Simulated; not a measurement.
# Br2Ca2H2, r2SCAN: a self-consistent calculation at fixed positions

Program: an electronic-structure code (development build), plane waves with its own PAW datasets. The cell is a crystal's, with a point defect. It was generated, and needn't be a real material.

## Input

Lengths are in Å, energies in eV and positions fractional. Keys for the starting density, mixing and convergence are left out.

```yaml
crystal:
  lattice:
    - [3.889388, -0.003782, -0.001795]
    - [-0.003782, 3.879141, 0.03074]
    - [-0.00368, 0.063034, 7.911772]
  atoms:
    - { symbol: Br, position: [0.025823, 0.511077, 0.131739] }
    - { symbol: Ca, position: [0.490551, 0.002654, 0.857858] }
    - { symbol: H, position: [0.02487, 0.017187, 0.991591] }
    - { symbol: H, position: [0.480193, 0.521416, 0.014744] }
    - { symbol: Ca, position: [0.019755, 0.513987, 0.676688] }
    - { symbol: Br, position: [0.522698, 0.999802, 0.32882] }
kpoints:
  mp_grid: { grid: [5, 5, 3], shift: [0.5, 0.0, 0.5] }
magnetization:
  spin_polarized: false
scf:
  occupations: { method: fermi_dirac }
  lower_state_search: "off"
hamiltonian:
  pseudopotentials: { kind: paw }
  xc: r2scan
basis:
  ecutwfc: 500
```

## Result

- Free energy: -9259.4981 eV per cell, -1543.2497 eV per atom (its zero depends on the PAW datasets)
- Energy extrapolated to zero smearing: -9259.4501 eV per cell
- Valence electrons: 36
- k-points at the start of the run: 38
- Spin: not polarised

Electrons near each atom are the smooth valence density's integral over a sphere (radii in Å: Br 1.40, Ca 1.40, H 0.66). The spheres may overlap, only waves up to 11 Å⁻¹ are summed, and the values aren't ionic charges.

| Atom | Electrons |
|---|---|
| Br 1 | 5.98 |
| Ca 2 | 8.59 |
| H 3 | 0.60 |
| H 4 | 0.57 |
| Ca 5 | 8.42 |
| Br 6 | 6.03 |

Long-wave Fourier components of the smooth valence density, as the integral over the cell of the density times exp(-iG·r), in electrons:

| h k l | d, Å | Re | Im |
|---|---|---|---|
| 0 0 1 | 7.911 | 4.77 | 4.79 |
| 0 0 2 | 3.955 | -6.76 | 0.95 |
| 1 0 0 | 3.889 | -0.22 | -1.48 |
| 0 1 0 | 3.879 | 0.27 | 0.77 |
| 0 1 1 | 3.505 | 2.28 | -1.31 |
| 1 0 -1 | 3.492 | -3.37 | -2.09 |
| 1 0 1 | 3.489 | -1.40 | 0.58 |
| 0 1 -1 | 3.461 | 2.69 | 1.05 |
| 0 1 2 | 2.792 | 1.59 | 13.8 |
| 1 0 -2 | 2.775 | 0.03 | 13.6 |
| 1 0 2 | 2.772 | -1.74 | -13.3 |
| 1 -1 0 | 2.749 | -13.5 | 0.48 |
| 0 1 -2 | 2.748 | 0.31 | -14.0 |
| 1 1 0 | 2.744 | -13.3 | 1.52 |

This state isn't known to be the ground state.
